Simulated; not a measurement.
# Cs2Y2Zn2Te6, r2SCAN: a self-consistent calculation at fixed positions

Program: an electronic-structure code (development build), plane waves with its own PAW datasets. The cell is a slab in vacuum. It was generated, and needn't be a real material.

## Input

Lengths are in Å, energies in eV and positions fractional. Keys for the starting density, mixing and convergence are left out.

```yaml
crystal:
  lattice:
    - [8.347848, 0.0, 0.0]
    - [1.247736, -4.192527, 0.0]
    - [0.0, 0.0, 20.523426]
  atoms:
    - { symbol: Cs, position: [0.531884, 0.729144, 0.233353] }
    - { symbol: Cs, position: [0.455145, 0.328725, 0.507698] }
    - { symbol: "Y", position: [0.970085, 0.06154, 0.367594] }
    - { symbol: "Y", position: [0.017254, 0.910126, 0.09719] }
    - { symbol: Zn, position: [0.049378, 0.491429, 0.218044] }
    - { symbol: Zn, position: [0.910334, 0.498225, 0.51959] }
    - { symbol: Te, position: [0.248384, 0.363507, 0.331592] }
    - { symbol: Te, position: [0.762336, 0.670853, 0.051965] }
    - { symbol: Te, position: [0.764443, 0.655388, 0.394324] }
    - { symbol: Te, position: [0.256127, 0.352508, 0.107799] }
    - { symbol: Te, position: [0.896231, 0.064078, 0.225216] }
    - { symbol: Te, position: [0.090833, 0.921477, 0.522799] }
kpoints:
  mp_grid: { grid: [3, 4, 1], shift: [0.5, 0.5, 0.0] }
magnetization:
  spin_polarized: false
scf:
  occupations: { method: cold, width: 0.0479 }
  lower_state_search: "off"
hamiltonian:
  pseudopotentials: { kind: paw }
  xc: r2scan
basis:
  ecutwfc: 500
```

## Result

- Free energy: -67722.3018 eV per cell, -5643.5251 eV per atom (its zero depends on the PAW datasets)
- Energy extrapolated to zero smearing: -67722.3018 eV per cell
- Valence electrons: 160
- k-points at the start of the run: 6
- Spin: not polarised

Electrons near each atom are the smooth valence density's integral over a sphere (radii in Å: Cs 1.40, Y 1.40, Zn 1.40, Te 1.40). The spheres may overlap, only waves up to 11 Å⁻¹ are summed, and the values aren't ionic charges.

| Atom | Electrons |
|---|---|
| Cs 1 | 6.70 |
| Cs 2 | 6.69 |
| Y 3 | 8.87 |
| Y 4 | 8.98 |
| Zn 5 | 11.33 |
| Zn 6 | 11.09 |
| Te 7 | 14.17 |
| Te 8 | 14.12 |
| Te 9 | 14.32 |
| Te 10 | 14.23 |
| Te 11 | 14.41 |
| Te 12 | 14.20 |

Long-wave Fourier components of the smooth valence density, as its integral over the cell times exp(-iG·r), in electrons:

| h k l | d, Å | Re | Im |
|---|---|---|---|
| 0 0 1 | 20.523 | -21.6 | -84.4 |
| 0 0 2 | 10.262 | 14.5 | -14.3 |
| 1 0 0 | 8.001 | 50.8 | 3.65 |
| 1 0 1 | 7.455 | -10.8 | -24.0 |
| 1 0 -1 | 7.455 | -10.3 | 26.2 |
| 0 0 3 | 6.841 | -18.2 | -12.4 |
| 1 0 2 | 6.310 | -5.20 | -0.92 |
| 1 0 -2 | 6.310 | 11.9 | 18.2 |
| 1 0 3 | 5.200 | -8.22 | 12.5 |
| 1 0 -3 | 5.200 | -22.8 | 2.61 |
| 0 0 4 | 5.131 | 8.62 | -26.0 |
| 1 0 4 | 4.319 | -6.09 | 6.55 |
| 1 0 -4 | 4.319 | 22.0 | 15.5 |
| 1 1 0 | 4.245 | -20.1 | 5.55 |

This state isn't known to be the ground state.
